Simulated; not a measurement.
# OsO3Tl, r2SCAN +U with spin-orbit coupling: a self-consistent calculation at fixed positions

Program: an electronic-structure code (development build), plane waves with its own PAW datasets. The cell is a known structure type with other elements put in, at an estimated volume. It was generated, and needn't be a real material.

## Input

Lengths are in Å, energies in eV and positions fractional. Keys for the starting density, mixing and convergence are left out.

```yaml
crystal:
  lattice:
    - [3.83200626, 0.0, 0.0]
    - [0.0, 3.83200626, 0.0]
    - [0.0, 0.0, 3.83200626]
  atoms:
    - { symbol: Os, position: [0.0, 0.0, 0.0] }
    - { symbol: O, position: [0.5, 0.0, 0.0] }
    - { symbol: O, position: [0.0, 0.5, 0.0] }
    - { symbol: O, position: [0.0, 0.0, 0.5] }
    - { symbol: Tl, position: [0.5, 0.5, 0.5] }
kpoints:
  mp_grid: { grid: [5, 5, 5], shift: [0.0, 0.0, 0.0] }
magnetization:
  noncollinear: true
  spin_orbit: true
scf:
  occupations: { method: fermi_dirac }
hamiltonian:
  pseudopotentials: { kind: paw_fr }
  xc: r2scan
  hubbard:
    projectors: all-electron-ortho-atomic
    sites: [{ species: Os, l: d, u: 2.32, j: 0.85 }]
basis:
  ecutwfc: 500
```

## Result

- Free energy: -24498.9278 eV per cell, -4899.7856 eV per atom (its zero depends on the PAW datasets)
- Energy extrapolated to zero smearing: -24498.8781 eV per cell
- Valence electrons: 47
- k-points at the start of the run: 10
- Spin: spinor wavefunctions, with every site's spin moment under 0.01 μB

Electrons near each atom are the smooth valence density's integral over a sphere (radii in Å: Os 1.40, O 0.95, Tl 1.40). The spheres may overlap, only waves up to 11 Å⁻¹ are summed, and the values aren't ionic charges.

| Atom | Electrons |
|---|---|
| Os 1 | 15.90 |
| O 2 | 5.84 |
| O 3 | 5.84 |
| O 4 | 5.84 |
| Tl 5 | 11.30 |

Eigenvalues of the Hubbard occupation matrices (spin and orbital together):

- Os 1 5d: 0.38 0.38 0.38 0.38 0.59 0.59 0.80 0.80 0.80 0.80

Long-wave Fourier components of the smooth valence density, as its integral over the cell times exp(-iG·r), in electrons:

| h k l | d, Å | Re | Im |
|---|---|---|---|
| 0 0 1 | 3.832 | 7.26 | 0.00 |
| 0 1 0 | 3.832 | 7.26 | 0.00 |
| 1 0 0 | 3.832 | 7.26 | 0.00 |
| 0 1 1 | 2.710 | 10.0 | 0.00 |
| 0 1 -1 | 2.710 | 10.0 | 0.00 |
| 1 0 1 | 2.710 | 10.0 | 0.00 |
| 1 0 -1 | 2.710 | 10.0 | 0.00 |
| 1 1 0 | 2.710 | 10.0 | 0.00 |
| 1 -1 0 | 2.710 | 10.0 | 0.00 |
| 1 1 1 | 2.212 | -8.83 | 0.00 |
| 1 1 -1 | 2.212 | -8.83 | 0.00 |
| 1 -1 1 | 2.212 | -8.83 | 0.00 |
| 1 -1 -1 | 2.212 | -8.83 | 0.00 |
| 0 0 2 | 1.916 | 16.8 | 0.00 |

A later search on this cell and these settings reached a lower state, so the state above isn't the ground state.
